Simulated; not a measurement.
# Re4Si4, PBE: a self-consistent calculation at fixed positions

Program: an electronic-structure code (development build), plane waves with its own PAW datasets. The cell matches entry 4124670 of the Crystallography Open Database, at 1.046 times its volume per atom.

## Input

Lengths are in Å, energies in eV and positions fractional. Keys for the starting density, mixing and convergence are left out.

```yaml
crystal:
  lattice:
    - [4.84778, 0.0, 0.0]
    - [0.0, 4.84778, 0.0]
    - [0.0, 0.0, 4.84778]
  atoms:
    - { symbol: Re, position: [0.14, 0.14, 0.14] }
    - { symbol: Re, position: [0.36, 0.86, 0.64] }
    - { symbol: Re, position: [0.64, 0.36, 0.86] }
    - { symbol: Re, position: [0.86, 0.64, 0.36] }
    - { symbol: Si, position: [0.84, 0.84, 0.84] }
    - { symbol: Si, position: [0.66, 0.16, 0.34] }
    - { symbol: Si, position: [0.34, 0.66, 0.16] }
    - { symbol: Si, position: [0.16, 0.34, 0.66] }
kpoints:
  mp_grid: { grid: [4, 4, 4], shift: [0.0, 0.0, 0.0] }
magnetization:
  spin_polarized: false
scf:
  occupations: { method: fermi_dirac }
  lower_state_search: "off"
hamiltonian:
  pseudopotentials: { kind: paw }
  xc: pbe
basis:
  ecutwfc: 420
```

## Result

- Free energy: -46017.7070 eV per cell, -5752.2134 eV per atom (its zero depends on the PAW datasets)
- Energy extrapolated to zero smearing: -46017.6279 eV per cell
- Valence electrons: 76
- k-points at the start of the run: 11
- Spin: not polarised

Electrons near each atom are the smooth valence density's integral over a sphere (radii in Å: Re 1.40, Si 1.40). The spheres may overlap, only waves up to 11 Å⁻¹ are summed, and the values aren't ionic charges.

| Atom | Electrons |
|---|---|
| Re 1 | 13.85 |
| Re 2 | 13.85 |
| Re 3 | 13.85 |
| Re 4 | 13.85 |
| Si 5 | 3.85 |
| Si 6 | 3.85 |
| Si 7 | 3.85 |
| Si 8 | 3.85 |

Long-wave Fourier components of the smooth valence density, as its integral over the cell times exp(-iG·r), in electrons:

| h k l | d, Å | Re | Im |
|---|---|---|---|
| 0 1 1 | 3.428 | 0.00 | -15.8 |
| 0 1 -1 | 3.428 | 0.00 | -15.8 |
| 1 0 1 | 3.428 | 0.00 | -15.8 |
| 1 0 -1 | 3.428 | 0.00 | 15.8 |
| 1 1 0 | 3.428 | 0.00 | -15.8 |
| 1 -1 0 | 3.428 | 0.00 | -15.8 |
| 1 1 1 | 2.799 | 8.43 | 11.8 |
| 1 1 -1 | 2.799 | 8.43 | -11.8 |
| 1 -1 1 | 2.799 | 8.43 | -11.8 |
| 1 -1 -1 | 2.799 | 8.43 | 11.8 |
| 0 0 2 | 2.424 | -5.41 | 0.00 |
| 0 2 0 | 2.424 | -5.41 | 0.00 |
| 2 0 0 | 2.424 | -5.41 | 0.00 |
| 0 1 2 | 2.168 | 0.00 | -12.7 |

This state isn't known to be the ground state.
